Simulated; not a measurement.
# RbTl, revPBE: a self-consistent calculation at fixed positions

Program: an electronic-structure code (development build), plane waves with its own PAW datasets. The cell is a known structure type with other elements put in, then strained and with its atoms displaced. It was generated, and needn't be a real material.

## Input

Lengths are in Å, energies in eV and positions fractional. Keys for the starting density, mixing and convergence are left out.

```yaml
crystal:
  lattice:
    - [4.185014, -0.004186, 0.008164]
    - [-0.004186, 4.193315, -0.007986]
    - [0.008164, -0.007986, 4.175632]
  atoms:
    - { symbol: Rb, position: [0.010405, 0.045517, 0.954087] }
    - { symbol: Tl, position: [0.487855, 0.515648, 0.575355] }
kpoints:
  mp_grid: { grid: [4, 4, 4], shift: [0.0, 0.5, 0.5] }
magnetization:
  spin_polarized: false
scf:
  occupations: { method: fermi_dirac }
  lower_state_search: "off"
hamiltonian:
  pseudopotentials: { kind: paw }
  xc: revpbe
basis:
  ecutwfc: 420
```

## Result

- Free energy: -14726.3874 eV per cell, -7363.1937 eV per atom (its zero depends on the PAW datasets)
- Energy extrapolated to zero smearing: -14726.3543 eV per cell
- Valence electrons: 22
- k-points at the start of the run: 32
- Spin: not polarised

Electrons near each atom are the smooth valence density's integral over a sphere (radii in Å: Rb 1.40, Tl 1.40). The spheres may overlap, only waves up to 11 Å⁻¹ are summed, and the values aren't ionic charges.

| Atom | Electrons |
|---|---|
| Rb 1 | 7.52 |
| Tl 2 | 11.27 |

Long-wave Fourier components of the smooth valence density, as its integral over the cell times exp(-iG·r), in electrons:

| h k l | d, Å | Re | Im |
|---|---|---|---|
| 0 1 0 | 4.193 | -3.61 | -0.72 |
| 1 0 0 | 4.185 | -3.42 | -1.08 |
| 0 0 1 | 4.176 | -2.61 | 5.80 |
| 1 -1 0 | 2.965 | 10.7 | 2.07 |
| 0 1 -1 | 2.965 | 9.73 | 0.28 |
| 1 0 1 | 2.962 | 10.2 | -1.73 |
| 1 1 0 | 2.959 | 10.6 | -1.54 |
| 0 1 1 | 2.953 | 9.74 | -3.65 |
| 1 0 -1 | 2.950 | 9.55 | 2.14 |
| 1 -1 1 | 2.424 | -2.36 | 3.02 |
| 1 1 1 | 2.414 | -1.59 | 2.29 |
| 1 1 -1 | 2.414 | -2.27 | -4.07 |
| 1 -1 -1 | 2.411 | -1.16 | -3.34 |
| 0 2 0 | 2.097 | 5.86 | -1.95 |

This state isn't known to be the ground state.
